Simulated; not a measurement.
# Bi3Se3, a composed functional: a self-consistent calculation at fixed positions

Program: an electronic-structure code (development build), plane waves with its own PAW datasets. The cell is a crystal's, with a point defect. It was generated, and needn't be a real material.

## Input

Lengths are in Å, energies in eV and positions fractional. Keys for the starting density, mixing and convergence are left out.

```yaml
crystal:
  lattice:
    - [4.19689, -0.018153, -0.035479]
    - [-2.114166, 3.72706, -0.015785]
    - [-2.214471, 1.127523, 13.098788]
  atoms:
    - { symbol: Bi, position: [0.820376, 0.136628, 0.577901] }
    - { symbol: Bi, position: [0.298566, 0.71933, 0.853295] }
    - { symbol: Bi, position: [0.713372, 0.307287, 0.135055] }
    - { symbol: Se, position: [0.424609, 0.583409, 0.259385] }
    - { symbol: Se, position: [0.555032, 0.392343, 0.751843] }
    - { symbol: Se, position: [0.985313, 0.030727, 0.994061] }
kpoints:
  mp_grid: { grid: [3, 3, 1], shift: [0, 0, 0] }
magnetization:
  spin_polarized: false
scf:
  occupations: { method: fermi_dirac }
hamiltonian:
  pseudopotentials: { kind: paw }
  xc: { preset: r2scan0, exx: 0.085 }
total_charge: -2
basis:
  ecutwfc: 500
```

## Result

The hybrid ran on the mesh above. Its free energy and density were then corrected to a 5×5×2 mesh, by adding the change that an r2SCAN run showed between the two meshes.

- Free energy: -53648.1720 eV per cell, -8941.3620 eV per atom (its zero depends on the PAW datasets)
- Valence electrons: 95
- k-points at the start of the run: 5
- Spin: not polarised

Electrons near each atom are the smooth valence density's integral over a sphere (radii in Å: Bi 1.40, Se 1.40). The spheres may overlap, only waves up to 11 Å⁻¹ are summed, and the values aren't ionic charges.

| Atom | Electrons |
|---|---|
| Bi 1 | 12.79 |
| Bi 2 | 12.91 |
| Bi 3 | 12.76 |
| Se 4 | 15.04 |
| Se 5 | 15.10 |
| Se 6 | 15.12 |

Long-wave Fourier components of the smooth valence density, as its integral over the cell times exp(-iG·r), in electrons:

| h k l | d, Å | Re | Im |
|---|---|---|---|
| 0 0 1 | 13.089 | 20.3 | 8.05 |
| 0 0 2 | 6.545 | -12.3 | -7.86 |
| 0 0 3 | 4.363 | -4.89 | 9.96 |
| 0 1 0 | 3.707 | -7.07 | -10.6 |
| 1 -1 -1 | 3.654 | -4.33 | -3.32 |
| 0 1 1 | 3.640 | 6.89 | 8.78 |
| 1 0 0 | 3.617 | -11.0 | 8.33 |
| 1 -1 0 | 3.602 | 4.77 | 11.2 |
| 1 0 -1 | 3.595 | 5.68 | -6.51 |
| 0 1 -1 | 3.498 | 0.49 | -2.13 |
| 1 -1 -2 | 3.443 | 3.19 | 3.02 |
| 1 0 1 | 3.387 | 5.89 | -4.02 |
| 0 1 2 | 3.336 | 12.3 | -9.59 |
| 1 0 -2 | 3.333 | 12.3 | 12.3 |

This state isn't known to be the ground state.
